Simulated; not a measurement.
# Sb4Pd2Nd2, PBE: a self-consistent calculation at fixed positions

Program: an electronic-structure code (development build), plane waves with its own PAW datasets. The cell is strained, with displaced atoms. It was generated, and needn't be a real material.

## Input

Lengths are in Å, energies in eV and positions fractional. Keys for the starting density, mixing and convergence are left out.

```yaml
crystal:
  lattice:
    - [4.448865, -0.002068, -0.003213]
    - [-0.002068, 4.459687, -0.00131]
    - [-0.007022, -0.002862, 9.760186]
  atoms:
    - { symbol: Sb, position: [0.737322, 0.247772, 0.498928] }
    - { symbol: Sb, position: [0.246672, 0.771265, 0.495888] }
    - { symbol: Pd, position: [0.743858, 0.243446, 0.01061] }
    - { symbol: Pd, position: [0.251498, 0.757465, 0.003628] }
    - { symbol: Nd, position: [0.25369, 0.239443, 0.236306] }
    - { symbol: Nd, position: [0.735837, 0.753319, 0.750389] }
    - { symbol: Sb, position: [0.246515, 0.258019, 0.658893] }
    - { symbol: Sb, position: [0.758125, 0.759594, 0.351876] }
kpoints:
  mp_grid: { grid: [4, 4, 2], shift: [0.5, 0.5, 0.5] }
magnetization:
  spin_polarized: false
scf:
  occupations: { method: fermi_dirac }
  lower_state_search: "off"
hamiltonian:
  pseudopotentials: { kind: paw }
  xc: pbe
basis:
  ecutwfc: 420
```

## Result

- Free energy: -54538.8549 eV per cell, -6817.3569 eV per atom (its zero depends on the PAW datasets)
- Energy extrapolated to zero smearing: -54538.2443 eV per cell
- Valence electrons: 124
- k-points at the start of the run: 16
- Spin: not polarised

Electrons near each atom are the smooth valence density's integral over a sphere (radii in Å: Sb 1.40, Pd 1.40, Nd 1.40). The spheres may overlap, only waves up to 11 Å⁻¹ are summed, and the values aren't ionic charges.

| Atom | Electrons |
|---|---|
| Sb 1 | 13.55 |
| Sb 2 | 13.55 |
| Pd 3 | 17.01 |
| Pd 4 | 17.00 |
| Nd 5 | 11.55 |
| Nd 6 | 11.56 |
| Sb 7 | 13.40 |
| Sb 8 | 13.49 |

Long-wave Fourier components of the smooth valence density, as its integral over the cell times exp(-iG·r), in electrons:

| h k l | d, Å | Re | Im |
|---|---|---|---|
| 0 0 1 | 9.760 | -8.62 | -1.41 |
| 0 0 2 | 4.880 | 25.7 | -3.08 |
| 0 1 0 | 4.460 | 3.94 | -0.11 |
| 1 0 0 | 4.449 | -1.62 | -0.11 |
| 0 1 -1 | 4.057 | -0.23 | 0.29 |
| 0 1 1 | 4.055 | -0.60 | -2.71 |
| 1 0 -1 | 4.050 | -1.19 | -0.55 |
| 1 0 1 | 4.046 | 0.18 | -2.14 |
| 0 1 -2 | 3.293 | 22.2 | 0.21 |
| 0 1 2 | 3.291 | -18.4 | 2.00 |
| 1 0 -2 | 3.290 | 16.8 | 0.64 |
| 1 0 2 | 3.285 | -18.0 | 1.40 |
| 0 0 3 | 3.253 | 22.2 | -6.39 |
| 1 -1 0 | 3.151 | -10.2 | -1.57 |

This state isn't known to be the ground state.
